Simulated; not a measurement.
# LaNi2O4, r2SCAN: a self-consistent calculation at fixed positions

Program: an electronic-structure code (development build), plane waves with its own PAW datasets. The cell is a known structure type with other elements put in, at an estimated volume. It was generated, and needn't be a real material.

## Input

Lengths are in Å, energies in eV and positions fractional. Keys for the starting density, mixing and convergence are left out.

```yaml
crystal:
  lattice:
    - [3.554281, 0.0, 0.0]
    - [-1.777141, 3.078101, 0.0]
    - [0.0, -2.052064, 8.705097]
  atoms:
    - { symbol: La, position: [0.0, 0.0, 0.0] }
    - { symbol: Ni, position: [0.21518, 0.43036, 0.64554] }
    - { symbol: Ni, position: [0.78482, 0.56964, 0.35446] }
    - { symbol: O, position: [0.1281, 0.2562, 0.3843] }
    - { symbol: O, position: [0.8719, 0.7438, 0.6157] }
    - { symbol: O, position: [0.2926, 0.5852, 0.8778] }
    - { symbol: O, position: [0.7074, 0.4148, 0.1222] }
kpoints:
  mp_grid: { grid: [6, 6, 2], shift: [0.0, 0.5, 0.5] }
magnetization:
  spin_polarized: false
scf:
  occupations: { method: fermi_dirac }
  lower_state_search: "off"
hamiltonian:
  pseudopotentials: { kind: paw }
  xc: r2scan
basis:
  ecutwfc: 500
```

## Result

- Free energy: -20229.8293 eV per cell, -2889.9756 eV per atom (its zero depends on the PAW datasets)
- Energy extrapolated to zero smearing: -20229.7489 eV per cell
- Valence electrons: 71
- k-points at the start of the run: 21
- Spin: not polarised

Electrons near each atom are the smooth valence density's integral over a sphere (radii in Å: La 1.40, Ni 1.38, O 0.95). The spheres may overlap, only waves up to 11 Å⁻¹ are summed, and the values aren't ionic charges.

| Atom | Electrons |
|---|---|
| La 1 | 8.51 |
| Ni 2 | 17.40 |
| Ni 3 | 17.40 |
| O 4 | 5.54 |
| O 5 | 5.54 |
| O 6 | 5.76 |
| O 7 | 5.76 |

Long-wave Fourier components of the smooth valence density, as its integral over the cell times exp(-iG·r), in electrons:

| h k l | d, Å | Re | Im |
|---|---|---|---|
| 0 0 1 | 8.705 | -11.8 | 0.00 |
| 0 0 2 | 4.353 | 0.28 | 0.00 |
| 0 1 -1 | 3.057 | 13.9 | 0.00 |
| 1 0 0 | 3.057 | 13.9 | 0.00 |
| 1 -1 0 | 3.057 | 13.9 | 0.00 |
| 0 1 0 | 2.996 | -28.5 | 0.00 |
| 1 0 -1 | 2.996 | -28.5 | 0.00 |
| 1 -1 1 | 2.996 | -28.5 | 0.00 |
| 0 0 3 | 2.902 | 27.4 | 0.00 |
| 0 1 -2 | 2.784 | 16.0 | 0.00 |
| 1 0 1 | 2.784 | 16.0 | 0.00 |
| 1 -1 -1 | 2.784 | 16.0 | 0.00 |
| 1 0 -2 | 2.652 | 12.5 | 0.00 |
| 1 -1 2 | 2.652 | 12.5 | 0.00 |

This state isn't known to be the ground state.
